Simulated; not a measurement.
# PrO2, r2SCAN: a self-consistent calculation at fixed positions

Program: an electronic-structure code (development build), plane waves with its own PAW datasets. The cell is a known structure type with other elements put in, at an estimated volume. It was generated, and needn't be a real material.

## Input

Lengths are in Å, energies in eV and positions fractional. Keys for the starting density, mixing and convergence are left out.

```yaml
crystal:
  lattice:
    - [0.0, 2.66707409, 2.66707409]
    - [2.66707409, 0.0, 2.66707409]
    - [2.66707409, 2.66707409, 0.0]
  symmetry: { detect: false, time_reversal: true }
  atoms:
    - { symbol: Pr, position: [0.0, 0.0, 0.0], spin: 1.0 }
    - { symbol: O, position: [0.25, 0.25, 0.25] }
    - { symbol: O, position: [0.75, 0.75, 0.75] }
kpoints:
  mp_grid: { grid: [6, 6, 6], shift: [0.0, 0.0, 0.0] }
magnetization:
  spin_polarized: true
scf:
  occupations: { method: fermi_dirac, width: 0.0328 }
hamiltonian:
  pseudopotentials: { kind: paw }
  xc: r2scan
basis:
  ecutwfc: 500
```

## Result

- Free energy: -8090.7233 eV per cell, -2696.9078 eV per atom (its zero depends on the PAW datasets)
- Energy extrapolated to zero smearing: -8090.7213 eV per cell
- Valence electrons: 25
- k-points at the start of the run: 112
- Spin: collinear
- Total spin moment of the cell: about 1.0 μB

Electrons near each atom are the smooth valence density's integral over a sphere (radii in Å: Pr 1.40, O 0.95). The spheres may overlap, only waves up to 11 Å⁻¹ are summed, and the values aren't ionic charges. The spin moments are the program's own, from other spheres that don't overlap.

| Atom | Electrons | Spin moment, μB |
|---|---|---|
| Pr 1 | 10.57 | 1.13 |
| O 2 | 5.74 | -0.10 |
| O 3 | 5.74 | -0.10 |

Long-wave Fourier components of the smooth valence density, as its integral over the cell times exp(-iG·r), in electrons:

| h k l | d, Å | Re | Im |
|---|---|---|---|
| 0 0 1 | 3.080 | 5.77 | 0.00 |
| 0 1 0 | 3.080 | 5.76 | 0.00 |
| 1 0 0 | 3.080 | 5.76 | 0.00 |
| 1 1 1 | 3.080 | 5.77 | 0.00 |
| 0 1 1 | 2.667 | -3.80 | 0.00 |
| 1 0 1 | 2.667 | -3.80 | 0.00 |
| 1 1 0 | 2.667 | -3.80 | 0.00 |
| 1 2 1 | 1.886 | 7.45 | 0.00 |
| 2 1 1 | 1.886 | 7.45 | 0.00 |
| 0 1 -1 | 1.886 | 7.45 | 0.00 |
| 1 0 -1 | 1.886 | 7.45 | 0.00 |
| 1 1 2 | 1.886 | 7.42 | 0.00 |
| 1 -1 0 | 1.886 | 7.47 | 0.00 |
| 0 1 2 | 1.608 | 0.82 | 0.00 |

This state isn't known to be the ground state. An open f shell has many self-consistent states, and a run often ends in a higher one.
